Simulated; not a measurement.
# GdGa2, r2SCAN: a self-consistent calculation at fixed positions

Program: an electronic-structure code (development build), plane waves with its own PAW datasets. The cell is strained, with displaced atoms. It was generated, and needn't be a real material.

## Input

Lengths are in Å, energies in eV and positions fractional. Keys for the starting density, mixing and convergence are left out.

```yaml
crystal:
  lattice:
    - [4.243103, -0.007722, 0.00593]
    - [-2.128239, 3.690404, 0.003965]
    - [0.005809, 0.007839, 4.162466]
  atoms:
    - { symbol: Gd, position: [0.029897, 0.001961, 0.976172] }
    - { symbol: Ga, position: [0.33825, 0.749046, 0.560773] }
    - { symbol: Ga, position: [0.61791, 0.351988, 0.484738] }
kpoints:
  mp_grid: { grid: [5, 5, 4], shift: [0.0, 0.5, 0.5] }
magnetization:
  spin_polarized: false
scf:
  occupations: { method: fermi_dirac, width: 0.0138 }
  lower_state_search: standard
hamiltonian:
  pseudopotentials: { kind: paw }
  xc: r2scan
basis:
  ecutwfc: 500
```

## Result

- Free energy: -16920.2056 eV per cell, -5640.0685 eV per atom (its zero depends on the PAW datasets)
- Energy extrapolated to zero smearing: -16920.2042 eV per cell
- Valence electrons: 44
- k-points at the start of the run: 50
- Spin: not polarised

Electrons near each atom are the smooth valence density's integral over a sphere (radii in Å: Gd 1.40, Ga 1.40). The spheres may overlap, only waves up to 11 Å⁻¹ are summed, and the values aren't ionic charges.

| Atom | Electrons |
|---|---|
| Gd 1 | 15.89 |
| Ga 2 | 12.38 |
| Ga 3 | 12.34 |

Long-wave Fourier components of the smooth valence density, as its integral over the cell times exp(-iG·r), in electrons:

| h k l | d, Å | Re | Im |
|---|---|---|---|
| 0 0 1 | 4.162 | -7.30 | 4.93 |
| 0 1 0 | 3.687 | 6.14 | 1.87 |
| 1 -1 0 | 3.683 | 2.45 | -6.88 |
| 1 0 0 | 3.672 | -0.80 | -4.08 |
| 0 1 1 | 2.765 | 11.0 | 0.70 |
| 1 0 1 | 2.760 | 23.7 | -0.41 |
| 1 -1 1 | 2.759 | 14.9 | 1.41 |
| 1 -1 -1 | 2.758 | 19.4 | 3.91 |
| 0 1 -1 | 2.755 | 18.7 | -3.19 |
| 1 0 -1 | 2.748 | 16.4 | -1.11 |
| 1 -2 0 | 2.130 | 17.3 | 8.58 |
| 1 1 0 | 2.123 | 20.3 | -3.86 |
| 2 -1 0 | 2.122 | 18.6 | 5.41 |
| 0 0 2 | 2.081 | 18.8 | -1.50 |

This state isn't known to be the ground state.
